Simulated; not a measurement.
# PGe, PBE: a self-consistent calculation at fixed positions

Program: an electronic-structure code (development build), plane waves with its own PAW datasets. The cell is a known structure type with other elements put in, then strained and with its atoms displaced. It was generated, and needn't be a real material.

## Input

Lengths are in Å, energies in eV and positions fractional. Keys for the starting density, mixing and convergence are left out.

```yaml
crystal:
  lattice:
    - [0.054117, 2.694902, 2.713307]
    - [2.727729, 0.046472, 2.720952]
    - [2.741043, 2.71586, 0.033159]
  atoms:
    - { symbol: P, position: [0.459469, 0.510566, 0.563937] }
    - { symbol: Ge, position: [0.015305, 0.959125, 0.937756] }
kpoints:
  mp_grid: { grid: [6, 6, 6], shift: [0.5, 0.0, 0.5] }
magnetization:
  spin_polarized: false
scf:
  occupations: { method: gaussian, width: 0.0235 }
  lower_state_search: "off"
hamiltonian:
  pseudopotentials: { kind: paw }
  xc: pbe
basis:
  ecutwfc: 420
```

## Result

- Free energy: -5050.2545 eV per cell, -2525.1272 eV per atom (its zero depends on the PAW datasets)
- Energy extrapolated to zero smearing: -5050.2543 eV per cell
- Valence electrons: 19
- k-points at the start of the run: 108
- Spin: not polarised

Electrons near each atom are the smooth valence density's integral over a sphere (radii in Å: P 1.39, Ge 1.40). The spheres may overlap, only waves up to 11 Å⁻¹ are summed, and the values aren't ionic charges.

| Atom | Electrons |
|---|---|
| P 1 | 4.49 |
| Ge 2 | 12.91 |

Long-wave Fourier components of the smooth valence density, as its integral over the cell times exp(-iG·r), in electrons:

| h k l | d, Å | Re | Im |
|---|---|---|---|
| 1 1 1 | 3.165 | 6.51 | 5.60 |
| 0 0 1 | 3.114 | 7.33 | 4.48 |
| 0 1 0 | 3.093 | 7.57 | 2.61 |
| 1 0 0 | 3.082 | 7.90 | -1.40 |
| 0 1 1 | 2.707 | 8.41 | 4.80 |
| 1 1 0 | 2.700 | 10.2 | 1.70 |
| 1 0 1 | 2.681 | 9.92 | 2.42 |
| 1 1 2 | 1.929 | 4.28 | 5.61 |
| 1 2 1 | 1.926 | 5.04 | 5.05 |
| 2 1 1 | 1.911 | 6.51 | 3.11 |
| 1 0 -1 | 1.897 | 6.26 | -3.18 |
| 0 1 -1 | 1.894 | 7.09 | -0.89 |
| 1 -1 0 | 1.882 | 6.59 | -2.34 |
| 1 2 2 | 1.650 | 2.33 | 5.63 |

This state isn't known to be the ground state.
